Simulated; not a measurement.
# S4GeHgCu2, r2SCAN: a self-consistent calculation at fixed positions

Program: an electronic-structure code (development build), plane waves with its own PAW datasets. The cell is strained, with displaced atoms. It was generated, and needn't be a real material.

## Input

Lengths are in Å, energies in eV and positions fractional. Keys for the starting density, mixing and convergence are left out.

```yaml
crystal:
  lattice:
    - [0.09839, 5.702673, 0.054204]
    - [5.314163, 0.09839, 0.004668]
    - [2.701792, 2.848462, -5.294009]
  atoms:
    - { symbol: S, position: [0.351844, 0.383134, 0.769587] }
    - { symbol: S, position: [0.60389, 0.167467, 0.264785] }
    - { symbol: S, position: [0.855366, 0.86165, 0.706178] }
    - { symbol: S, position: [0.142539, 0.654533, 0.233975] }
    - { symbol: Ge, position: [0.517977, 0.470686, 0.975271] }
    - { symbol: Hg, position: [0.039642, 0.013604, 0.989308] }
    - { symbol: Cu, position: [0.751253, 0.254975, 0.476312] }
    - { symbol: Cu, position: [0.278658, 0.740315, 0.504202] }
kpoints:
  mp_grid: { grid: [4, 4, 4], shift: [0.5, 0.0, 0.5] }
magnetization:
  spin_polarized: false
scf:
  occupations: { method: gaussian, width: 0.0298 }
  lower_state_search: "off"
hamiltonian:
  pseudopotentials: { kind: paw }
  xc: r2scan
basis:
  ecutwfc: 500
```

## Result

- Free energy: -35017.1416 eV per cell, -4377.1427 eV per atom (its zero depends on the PAW datasets)
- Energy extrapolated to zero smearing: -35017.1416 eV per cell
- Valence electrons: 96
- k-points at the start of the run: 32
- Spin: not polarised

Electrons near each atom are the smooth valence density's integral over a sphere (radii in Å: S 1.32, Ge 1.40, Hg 1.40, Cu 1.40). The spheres may overlap, only waves up to 11 Å⁻¹ are summed, and the values aren't ionic charges.

| Atom | Electrons |
|---|---|
| S 1 | 5.81 |
| S 2 | 5.58 |
| S 3 | 5.37 |
| S 4 | 5.55 |
| Ge 5 | 13.22 |
| Hg 6 | 18.97 |
| Cu 7 | 18.72 |
| Cu 8 | 18.66 |

Long-wave Fourier components of the smooth valence density, as the integral over the cell of the density times exp(-iG·r), in electrons:

| h k l | d, Å | Re | Im |
|---|---|---|---|
| 0 0 1 | 5.323 | -6.26 | 0.68 |
| 1 0 0 | 5.065 | 0.74 | -3.31 |
| 1 0 1 | 4.985 | 9.26 | -4.92 |
| 0 1 0 | 4.755 | 2.47 | -3.21 |
| 0 1 1 | 4.751 | 1.75 | -4.96 |
| 1 1 1 | 3.957 | -6.77 | -4.16 |
| 1 -1 0 | 3.818 | -6.56 | -2.90 |
| 1 1 0 | 3.197 | 52.4 | 5.47 |
| 1 1 2 | 3.154 | 51.2 | -8.09 |
| 1 -1 -1 | 3.120 | 52.0 | -22.8 |
| 1 -1 1 | 3.085 | 48.7 | 6.70 |
| 1 0 -1 | 3.039 | 2.74 | -2.98 |
| 1 0 2 | 2.987 | -2.98 | -4.70 |
| 0 1 -1 | 2.952 | 6.00 | -2.55 |

This state isn't known to be the ground state.
